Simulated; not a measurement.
# Ge2Nb6, a composed functional +U: a self-consistent calculation at fixed positions

Program: an electronic-structure code (development build), plane waves with its own PAW datasets. The cell matches entry 4124630 of the Crystallography Open Database, at 0.987 times its volume per atom.

## Input

Lengths are in Å, energies in eV and positions fractional. Keys for the starting density, mixing and convergence are left out.

```yaml
crystal:
  lattice:
    - [5.14527266, 0.0, 0.0]
    - [0.0, 5.14527266, 0.0]
    - [0.0, 0.0, 5.14527266]
  atoms:
    - { symbol: Ge, position: [0.0, 0.0, 0.0] }
    - { symbol: Ge, position: [0.5, 0.5, 0.5] }
    - { symbol: Nb, position: [0.25, 0.0, 0.5] }
    - { symbol: Nb, position: [0.5, 0.75, 0.0] }
    - { symbol: Nb, position: [0.75, 0.0, 0.5] }
    - { symbol: Nb, position: [0.5, 0.25, 0.0] }
    - { symbol: Nb, position: [0.0, 0.5, 0.75] }
    - { symbol: Nb, position: [0.0, 0.5, 0.25] }
kpoints:
  mp_grid: { grid: [4, 4, 4], shift: [0.0, 0.0, 0.0] }
magnetization:
  spin_polarized: false
scf:
  occupations: { method: fermi_dirac }
  lower_state_search: "off"
hamiltonian:
  pseudopotentials: { kind: paw }
  xc: { exchange: r2scan, correlation: pbe }
  hubbard: { projectors: atomic, sites: [{ species: Nb, l: d, u_eff: 2.93 }] }
basis:
  ecutwfc: 500
```

## Result

- Free energy: -35965.4372 eV per cell, -4495.6797 eV per atom (its zero depends on the PAW datasets)
- Energy extrapolated to zero smearing: -35965.2905 eV per cell
- Valence electrons: 106
- k-points at the start of the run: 10
- Spin: not polarised

Electrons near each atom are the smooth valence density's integral over a sphere (radii in Å: Ge 1.40, Nb 1.40). The spheres may overlap, only waves up to 11 Å⁻¹ are summed, and the values aren't ionic charges.

| Atom | Electrons |
|---|---|
| Ge 1 | 13.19 |
| Ge 2 | 13.19 |
| Nb 3 | 11.51 |
| Nb 4 | 11.51 |
| Nb 5 | 11.51 |
| Nb 6 | 11.51 |
| Nb 7 | 11.51 |
| Nb 8 | 11.51 |

Eigenvalues of the Hubbard occupation matrices (for one spin):

- Nb 3 4d: 0.54 0.63 0.63 0.67 0.69
- Nb 4 4d: 0.54 0.63 0.63 0.67 0.69
- Nb 5 4d: 0.54 0.63 0.63 0.67 0.69
- Nb 6 4d: 0.54 0.63 0.63 0.67 0.69
- Nb 7 4d: 0.54 0.63 0.63 0.67 0.69
- Nb 8 4d: 0.54 0.63 0.63 0.67 0.69

Long-wave Fourier components of the smooth valence density, as its integral over the cell times exp(-iG·r), in electrons:

| h k l | d, Å | Re | Im |
|---|---|---|---|
| 0 1 1 | 3.638 | 4.90 | 0.00 |
| 0 1 -1 | 3.638 | 4.90 | 0.00 |
| 1 0 1 | 3.638 | 4.90 | 0.00 |
| 1 0 -1 | 3.638 | 4.90 | 0.00 |
| 1 1 0 | 3.638 | 4.90 | 0.00 |
| 1 -1 0 | 3.638 | 4.90 | 0.00 |
| 0 0 2 | 2.573 | 28.8 | 0.00 |
| 0 2 0 | 2.573 | 28.8 | 0.00 |
| 2 0 0 | 2.573 | 28.8 | 0.00 |
| 0 1 2 | 2.301 | 18.8 | 0.00 |
| 0 1 -2 | 2.301 | 18.8 | 0.00 |
| 0 2 1 | 2.301 | -18.8 | 0.00 |
| 0 2 -1 | 2.301 | -18.8 | 0.00 |
| 1 0 2 | 2.301 | -18.8 | 0.00 |

This state isn't known to be the ground state.
